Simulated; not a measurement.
# BiAgW2Br6, PBE: a self-consistent calculation at fixed positions

Program: an electronic-structure code (development build), plane waves with its own PAW datasets. The cell is a known structure type with other elements put in, at an estimated volume. It was generated, and needn't be a real material.

## Input

Lengths are in Å, energies in eV and positions fractional. Keys for the starting density, mixing and convergence are left out.

```yaml
crystal:
  lattice:
    - [0.0, 5.297595, 5.297595]
    - [5.297595, 0.0, 5.297595]
    - [5.297595, 5.297595, 0.0]
  atoms:
    - { symbol: Bi, position: [0.0, 0.0, 0.0] }
    - { symbol: Ag, position: [0.5, 0.5, 0.5] }
    - { symbol: W, position: [0.75, 0.75, 0.75] }
    - { symbol: W, position: [0.25, 0.25, 0.25] }
    - { symbol: Br, position: [0.7522, 0.7522, 0.2478] }
    - { symbol: Br, position: [0.2478, 0.2478, 0.7522] }
    - { symbol: Br, position: [0.2478, 0.7522, 0.7522] }
    - { symbol: Br, position: [0.7522, 0.2478, 0.2478] }
    - { symbol: Br, position: [0.7522, 0.2478, 0.7522] }
    - { symbol: Br, position: [0.2478, 0.7522, 0.2478] }
kpoints:
  mp_grid: { grid: [3, 3, 3], shift: [0.0, 0.0, 0.0] }
magnetization:
  spin_polarized: false
scf:
  occupations: { method: fermi_dirac, width: 0.017 }
  lower_state_search: "off"
hamiltonian:
  pseudopotentials: { kind: paw }
  xc: pbe
basis:
  ecutwfc: 420
```

## Result

- Free energy: -57439.4822 eV per cell, -5743.9482 eV per atom (its zero depends on the PAW datasets)
- Energy extrapolated to zero smearing: -57439.4601 eV per cell
- Valence electrons: 104
- k-points at the start of the run: 4
- Spin: not polarised

Electrons near each atom are the smooth valence density's integral over a sphere (radii in Å: Bi 1.40, Ag 1.40, W 1.40, Br 1.40). The spheres may overlap, only waves up to 11 Å⁻¹ are summed, and the values aren't ionic charges.

| Atom | Electrons |
|---|---|
| Bi 1 | 12.93 |
| Ag 2 | 18.06 |
| W 3 | 11.67 |
| W 4 | 11.67 |
| Br 5 | 6.10 |
| Br 6 | 6.10 |
| Br 7 | 6.10 |
| Br 8 | 6.10 |
| Br 9 | 6.10 |
| Br 10 | 6.10 |

Long-wave Fourier components of the smooth valence density, as its integral over the cell times exp(-iG·r), in electrons:

| h k l | d, Å | Re | Im |
|---|---|---|---|
| 0 1 0 | 6.117 | -4.14 | 0.00 |
| 1 0 0 | 6.117 | -4.14 | 0.00 |
| 1 1 1 | 6.117 | -4.14 | 0.00 |
| 0 0 1 | 6.117 | -4.14 | 0.00 |
| 0 1 1 | 5.298 | 16.7 | 0.00 |
| 1 0 1 | 5.298 | 16.7 | 0.00 |
| 1 1 0 | 5.298 | 16.7 | 0.00 |
| 1 -1 0 | 3.746 | 33.7 | 0.00 |
| 0 1 -1 | 3.746 | 33.7 | 0.00 |
| 1 0 -1 | 3.746 | 33.7 | 0.00 |
| 1 1 2 | 3.746 | 33.7 | 0.00 |
| 1 2 1 | 3.746 | 33.7 | 0.00 |
| 2 1 1 | 3.746 | 33.7 | 0.00 |
| 0 2 1 | 3.195 | -4.94 | 0.00 |

This state isn't known to be the ground state.
